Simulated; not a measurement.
# W2Li2O8Ni, PBE: a self-consistent calculation at fixed positions

Program: an electronic-structure code (development build), plane waves with its own PAW datasets. The cell is a slab in vacuum. It was generated, and needn't be a real material.

## Input

Lengths are in Å, energies in eV and positions fractional. Keys for the starting density, mixing and convergence are left out.

```yaml
crystal:
  lattice:
    - [5.640017, 0.0, 0.0]
    - [-2.118801, -4.482319, 0.0]
    - [0.0, 0.0, 15.383019]
  atoms:
    - { symbol: W, position: [0.647932, 0.307038, 0.093549] }
    - { symbol: W, position: [0.87478, 0.982546, 0.328113] }
    - { symbol: Li, position: [0.43979, 0.230743, 0.306269] }
    - { symbol: Li, position: [0.082643, 0.076493, 0.120195] }
    - { symbol: O, position: [0.482087, 0.079766, 0.19302] }
    - { symbol: O, position: [0.034157, 0.204009, 0.241215] }
    - { symbol: O, position: [0.951012, 0.621851, 0.146114] }
    - { symbol: O, position: [0.59845, 0.683632, 0.279703] }
    - { symbol: O, position: [0.141442, 0.775111, 0.333757] }
    - { symbol: O, position: [0.371426, 0.508323, 0.09339] }
    - { symbol: O, position: [0.790234, 0.093502, 0.049502] }
    - { symbol: O, position: [0.298484, 0.957972, 0.02622] }
    - { symbol: Ni, position: [0.258701, 0.62842, 0.215111] }
kpoints:
  mp_grid: { grid: [4, 4, 1], shift: [0.0, 0.5, 0.0] }
magnetization:
  spin_polarized: false
scf:
  occupations: { method: fermi_dirac }
  lower_state_search: "off"
hamiltonian:
  pseudopotentials: { kind: paw }
  xc: pbe
basis:
  ecutwfc: 420
```

## Result

- Free energy: -31551.0994 eV per cell, -2427.0076 eV per atom (its zero depends on the PAW datasets)
- Energy extrapolated to zero smearing: -31550.9095 eV per cell
- Valence electrons: 100
- k-points at the start of the run: 8
- Spin: not polarised

Electrons near each atom are the smooth valence density's integral over a sphere (radii in Å: W 1.40, Li 1.40, O 0.95, Ni 1.38). The spheres may overlap, only waves up to 11 Å⁻¹ are summed, and the values aren't ionic charges.

| Atom | Electrons |
|---|---|
| W 1 | 13.16 |
| W 2 | 13.15 |
| Li 3 | 3.00 |
| Li 4 | 3.33 |
| O 5 | 5.69 |
| O 6 | 5.82 |
| O 7 | 5.64 |
| O 8 | 5.72 |
| O 9 | 5.47 |
| O 10 | 5.45 |
| O 11 | 5.75 |
| O 12 | 5.32 |
| Ni 13 | 17.61 |

Long-wave Fourier components of the smooth valence density, as the integral over the cell of the density times exp(-iG·r), in electrons:

| h k l | d, Å | Re | Im |
|---|---|---|---|
| 0 0 1 | 15.383 | 28.5 | -74.7 |
| 0 0 2 | 7.691 | -26.8 | -22.8 |
| 0 0 3 | 5.128 | 3.88 | 0.86 |
| 1 0 0 | 5.099 | 0.32 | -7.23 |
| 1 0 1 | 4.840 | -17.6 | -4.43 |
| 1 0 -1 | 4.840 | -1.08 | 0.84 |
| 0 1 0 | 4.482 | 3.37 | 4.85 |
| 1 -1 0 | 4.435 | -10.1 | 7.25 |
| 0 1 1 | 4.303 | 4.28 | -7.82 |
| 0 1 -1 | 4.303 | -12.3 | -10.7 |
| 1 -1 1 | 4.262 | -2.14 | 0.97 |
| 1 -1 -1 | 4.262 | -22.0 | -10.5 |
| 1 0 2 | 4.250 | -9.73 | 22.1 |
| 1 0 -2 | 4.250 | -1.18 | 1.04 |

This state isn't known to be the ground state. Spin polarisation was switched off, and a magnetic state may lie much lower.
